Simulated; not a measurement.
# Ge2Rb2Pr, a composed functional: a self-consistent calculation at fixed positions

Program: an electronic-structure code (development build), plane waves with its own PAW datasets. The cell is a known structure type with other elements put in, then strained and with its atoms displaced. It was generated, and needn't be a real material.

## Input

Lengths are in Å, energies in eV and positions fractional. Keys for the starting density, mixing and convergence are left out.

```yaml
crystal:
  lattice:
    - [0.044481, 5.01439, 0.017664]
    - [4.983292, 0.044481, -0.016558]
    - [2.533592, 2.508413, -5.99243]
  atoms:
    - { symbol: Ge, position: [0.360511, 0.384607, 0.242565] }
    - { symbol: Ge, position: [0.622461, 0.626684, 0.731333] }
    - { symbol: Rb, position: [0.244522, 0.737492, 0.502964] }
    - { symbol: Rb, position: [0.770672, 0.236198, 0.501356] }
    - { symbol: Pr, position: [0.997998, 0.015558, 0.013964] }
kpoints:
  mp_grid: { grid: [4, 4, 3], shift: [0.0, 0.5, 0.0] }
magnetization:
  spin_polarized: false
scf:
  occupations: { method: gaussian, width: 0.1902 }
  lower_state_search: standard
hamiltonian:
  pseudopotentials: { kind: paw }
  xc: { exchange: r2scan, correlation: pbe }
basis:
  ecutwfc: 500
```

## Result

- Free energy: -22101.2536 eV per cell, -4420.2507 eV per atom (its zero depends on the PAW datasets)
- Energy extrapolated to zero smearing: -22101.1154 eV per cell
- Valence electrons: 59
- k-points at the start of the run: 24
- Spin: not polarised

Electrons near each atom are the smooth valence density's integral over a sphere (radii in Å: Ge 1.40, Rb 1.40, Pr 1.40). The spheres may overlap, only waves up to 11 Å⁻¹ are summed, and the values aren't ionic charges.

| Atom | Electrons |
|---|---|
| Ge 1 | 12.83 |
| Ge 2 | 12.86 |
| Rb 3 | 7.66 |
| Rb 4 | 7.67 |
| Pr 5 | 10.29 |

Long-wave Fourier components of the smooth valence density, as its integral over the cell times exp(-iG·r), in electrons:

| h k l | d, Å | Re | Im |
|---|---|---|---|
| 0 0 1 | 5.993 | -5.04 | -0.78 |
| 1 0 0 | 4.637 | -6.53 | -0.83 |
| 1 0 1 | 4.614 | -9.08 | -2.92 |
| 0 1 1 | 4.612 | -7.41 | -2.36 |
| 0 1 0 | 4.590 | -8.60 | -0.22 |
| 1 1 1 | 3.566 | 17.8 | 0.70 |
| 1 -1 0 | 3.503 | 17.7 | 3.85 |
| 1 0 -1 | 3.135 | 20.4 | 0.22 |
| 0 1 2 | 3.127 | 21.2 | 0.37 |
| 1 0 2 | 3.114 | 20.6 | 2.15 |
| 0 1 -1 | 3.107 | 20.0 | -1.73 |
| 1 1 0 | 3.065 | 13.9 | -0.18 |
| 1 1 2 | 3.064 | 12.9 | -1.64 |
| 1 -1 -1 | 3.037 | 11.9 | 0.17 |

This state isn't known to be the ground state.
